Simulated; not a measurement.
# NaWO3, r2SCAN with spin-orbit coupling: a self-consistent calculation at fixed positions

Program: an electronic-structure code (development build), plane waves with its own PAW datasets. The cell is strained, with displaced atoms. It was generated, and needn't be a real material.

## Input

Lengths are in Å, energies in eV and positions fractional. Keys for the starting density, mixing and convergence are left out.

```yaml
crystal:
  lattice:
    - [3.927452, -0.020114, -0.007015]
    - [-0.020114, 3.956818, -0.001301]
    - [-0.007015, -0.001301, 3.927759]
  atoms:
    - { symbol: Na, position: [0.007063, 0.989264, 0.988134] }
    - { symbol: W, position: [0.494347, 0.509634, 0.491581], spin: 1, spin_axis: [-0.81392, 0.1735, -0.55447] }
    - { symbol: O, position: [0.515438, 0.497861, 0.015385] }
    - { symbol: O, position: [0.969371, 0.538096, 0.523285] }
    - { symbol: O, position: [0.487314, 0.00554, 0.493094] }
kpoints:
  mp_grid: { grid: [5, 5, 5], shift: [0.5, 0.0, 0.5] }
magnetization:
  noncollinear: true
  spin_orbit: true
scf:
  occupations: { method: fermi_dirac, width: 0.0275 }
hamiltonian:
  pseudopotentials: { kind: paw_fr }
  xc: r2scan
basis:
  ecutwfc: 500
```

## Result

- Free energy: -13570.5826 eV per cell, -2714.1165 eV per atom (its zero depends on the PAW datasets)
- Energy extrapolated to zero smearing: -13570.5816 eV per cell
- Valence electrons: 41
- k-points at the start of the run: 125
- Spin: spinor wavefunctions
- Total spin moment of the cell: about (-0.2, 0.0, -0.1) μB

Electrons near each atom are the smooth valence density's integral over a sphere (radii in Å: Na 1.40, W 1.40, O 0.95). The spheres may overlap, only waves up to 11 Å⁻¹ are summed, and the values aren't ionic charges. The spin moments are the program's own, under a smooth weight round each atom that overlaps its neighbours', so an atom can show some of a neighbour's spin and they needn't add up to the total.

| Atom | Electrons | Spin moment (x, y, z), μB |
|---|---|---|
| Na 1 | 8.21 | 0.00, 0.00, 0.00 |
| W 2 | 13.18 | -0.11, 0.02, -0.07 |
| O 3 | 5.81 | -0.01, 0.00, -0.01 |
| O 4 | 5.81 | -0.01, 0.00, -0.01 |
| O 5 | 5.79 | -0.04, 0.01, -0.03 |

Long-wave Fourier components of the smooth valence density, as its integral over the cell times exp(-iG·r), in electrons:

| h k l | d, Å | Re | Im |
|---|---|---|---|
| 0 1 0 | 3.957 | -6.81 | 2.03 |
| 0 0 1 | 3.928 | -6.91 | 0.09 |
| 1 0 0 | 3.927 | -7.00 | 0.43 |
| 1 -1 0 | 2.802 | 9.07 | -2.88 |
| 0 1 -1 | 2.788 | 8.67 | -1.34 |
| 0 1 1 | 2.787 | 8.34 | -0.40 |
| 1 0 -1 | 2.782 | 8.89 | -2.19 |
| 1 1 0 | 2.773 | 8.65 | -0.38 |
| 1 0 1 | 2.772 | 8.69 | 1.93 |
| 1 -1 -1 | 2.283 | 10.9 | 0.89 |
| 1 -1 1 | 2.279 | 11.3 | -0.12 |
| 1 1 -1 | 2.269 | 11.5 | 0.54 |
| 1 1 1 | 2.262 | 11.3 | -0.56 |
| 0 2 0 | 1.978 | 17.7 | -1.26 |

This state isn't known to be the ground state.
